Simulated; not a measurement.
# F6CdPd, BLYP: a self-consistent calculation at fixed positions

Program: an electronic-structure code (development build), plane waves with its own PAW datasets. The cell is a known structure type with other elements put in, at an estimated volume. It was generated, and needn't be a real material.

## Input

Lengths are in Å, energies in eV and positions fractional. Keys for the starting density, mixing and convergence are left out.

```yaml
crystal:
  lattice:
    - [5.089778, 0.0, 0.0]
    - [-2.544889, 4.407879, 0.0]
    - [-2.544889, 1.469293, 4.847451]
  atoms:
    - { symbol: F, position: [0.248, 0.085, 0.787] }
    - { symbol: F, position: [0.915, 0.376, 0.787] }
    - { symbol: F, position: [0.624, 0.752, 0.787] }
    - { symbol: F, position: [0.752, 0.915, 0.213] }
    - { symbol: F, position: [0.085, 0.624, 0.213] }
    - { symbol: F, position: [0.376, 0.248, 0.213] }
    - { symbol: Cd, position: [0.5, 0.5, 0.5] }
    - { symbol: Pd, position: [0.0, 0.0, 0.0] }
kpoints:
  mp_grid: { grid: [4, 4, 4], shift: [0.0, 0.0, 0.5] }
magnetization:
  spin_polarized: false
scf:
  occupations: { method: gaussian, width: 0.0141 }
  lower_state_search: "off"
hamiltonian:
  pseudopotentials: { kind: paw }
  xc: blyp
basis:
  ecutwfc: 420
```

## Result

- Free energy: -20118.9377 eV per cell, -2514.8672 eV per atom (its zero depends on the PAW datasets)
- Energy extrapolated to zero smearing: -20118.9377 eV per cell
- Valence electrons: 80
- k-points at the start of the run: 12
- Spin: not polarised

Electrons near each atom are the smooth valence density's integral over a sphere (radii in Å: F 0.96, Cd 1.40, Pd 1.40). The spheres may overlap, only waves up to 11 Å⁻¹ are summed, and the values aren't ionic charges.

| Atom | Electrons |
|---|---|
| F 1 | 6.71 |
| F 2 | 6.71 |
| F 3 | 6.71 |
| F 4 | 6.71 |
| F 5 | 6.71 |
| F 6 | 6.71 |
| Cd 7 | 18.64 |
| Pd 8 | 18.27 |

Long-wave Fourier components of the smooth valence density, as its integral over the cell times exp(-iG·r), in electrons:

| h k l | d, Å | Re | Im |
|---|---|---|---|
| 0 0 1 | 4.848 | 6.84 | 0.00 |
| 1 0 0 | 4.218 | -0.09 | 0.00 |
| 1 -1 -1 | 4.218 | -0.09 | 0.00 |
| 0 1 0 | 4.218 | -0.09 | 0.00 |
| 1 0 -1 | 3.769 | 31.0 | 0.00 |
| 1 -1 0 | 3.769 | 31.0 | 0.00 |
| 0 1 1 | 3.769 | 31.0 | 0.00 |
| 0 1 -1 | 2.805 | 21.7 | 0.00 |
| 1 0 1 | 2.805 | 21.7 | 0.00 |
| 1 -1 -2 | 2.805 | 21.7 | 0.00 |
| 2 -1 -1 | 2.545 | 7.40 | 0.00 |
| 1 1 0 | 2.545 | 7.40 | 0.00 |
| 1 -2 -1 | 2.545 | 7.40 | 0.00 |
| 1 0 -2 | 2.428 | -2.64 | 0.00 |

This state isn't known to be the ground state.
